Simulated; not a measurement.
# B2Co3Zn, PBE: a self-consistent calculation at fixed positions

Program: an electronic-structure code (development build), plane waves with its own PAW datasets. The cell is disordered. It was generated, and needn't be a real material.

## Input

Lengths are in Å, energies in eV and positions fractional. Keys for the starting density, mixing and convergence are left out.

```yaml
crystal:
  lattice:
    - [4.199073, 0.15774, 0.755871]
    - [-0.336051, 3.229677, 0.192072]
    - [-0.626055, -0.452372, 4.138519]
  atoms:
    - { symbol: B, position: [0.511758, 0.759092, 0.425825] }
    - { symbol: B, position: [0.745386, 0.220686, 0.486589] }
    - { symbol: Co, position: [0.924207, 0.741149, 0.708648] }
    - { symbol: Co, position: [0.287986, 0.260209, 0.617318] }
    - { symbol: Co, position: [0.058308, 0.372359, 0.137591] }
    - { symbol: Zn, position: [0.45437, 0.795995, 0.954766] }
kpoints:
  mp_grid: { grid: [4, 6, 4], shift: [0.5, 0.0, 0.0] }
magnetization:
  spin_polarized: false
scf:
  occupations: { method: fermi_dirac }
  lower_state_search: "off"
hamiltonian:
  pseudopotentials: { kind: paw }
  xc: pbe
basis:
  ecutwfc: 420
```

## Result

- Free energy: -19006.5650 eV per cell, -3167.7608 eV per atom (its zero depends on the PAW datasets)
- Energy extrapolated to zero smearing: -19006.4632 eV per cell
- Valence electrons: 69
- k-points at the start of the run: 48
- Spin: not polarised

Electrons near each atom are the smooth valence density's integral over a sphere (radii in Å: B 1.15, Co 1.39, Zn 1.40). The spheres may overlap, only waves up to 11 Å⁻¹ are summed, and the values aren't ionic charges.

| Atom | Electrons |
|---|---|
| B 1 | 3.13 |
| B 2 | 3.19 |
| Co 3 | 17.50 |
| Co 4 | 17.74 |
| Co 5 | 17.01 |
| Zn 6 | 12.19 |

Long-wave Fourier components of the smooth valence density, as its integral over the cell times exp(-iG·r), in electrons:

| h k l | d, Å | Re | Im |
|---|---|---|---|
| 1 0 0 | 4.262 | 11.4 | -13.3 |
| 0 0 1 | 4.207 | 0.59 | 14.4 |
| 0 1 0 | 3.246 | -7.82 | -0.97 |
| 1 0 1 | 3.027 | 0.53 | -0.89 |
| 1 0 -1 | 2.962 | 0.42 | 2.70 |
| 1 -1 0 | 2.652 | 6.47 | 5.87 |
| 0 1 -1 | 2.611 | 8.78 | 1.83 |
| 0 1 1 | 2.531 | -13.9 | 12.7 |
| 1 1 0 | 2.518 | -26.1 | 0.14 |
| 1 -1 1 | 2.285 | 2.28 | 28.5 |
| 1 -1 -1 | 2.204 | -30.5 | 1.69 |
| 1 1 -1 | 2.172 | 14.2 | -8.86 |
| 1 1 1 | 2.149 | -10.1 | -17.8 |
| 2 0 0 | 2.131 | 9.94 | 9.67 |

This state isn't known to be the ground state.
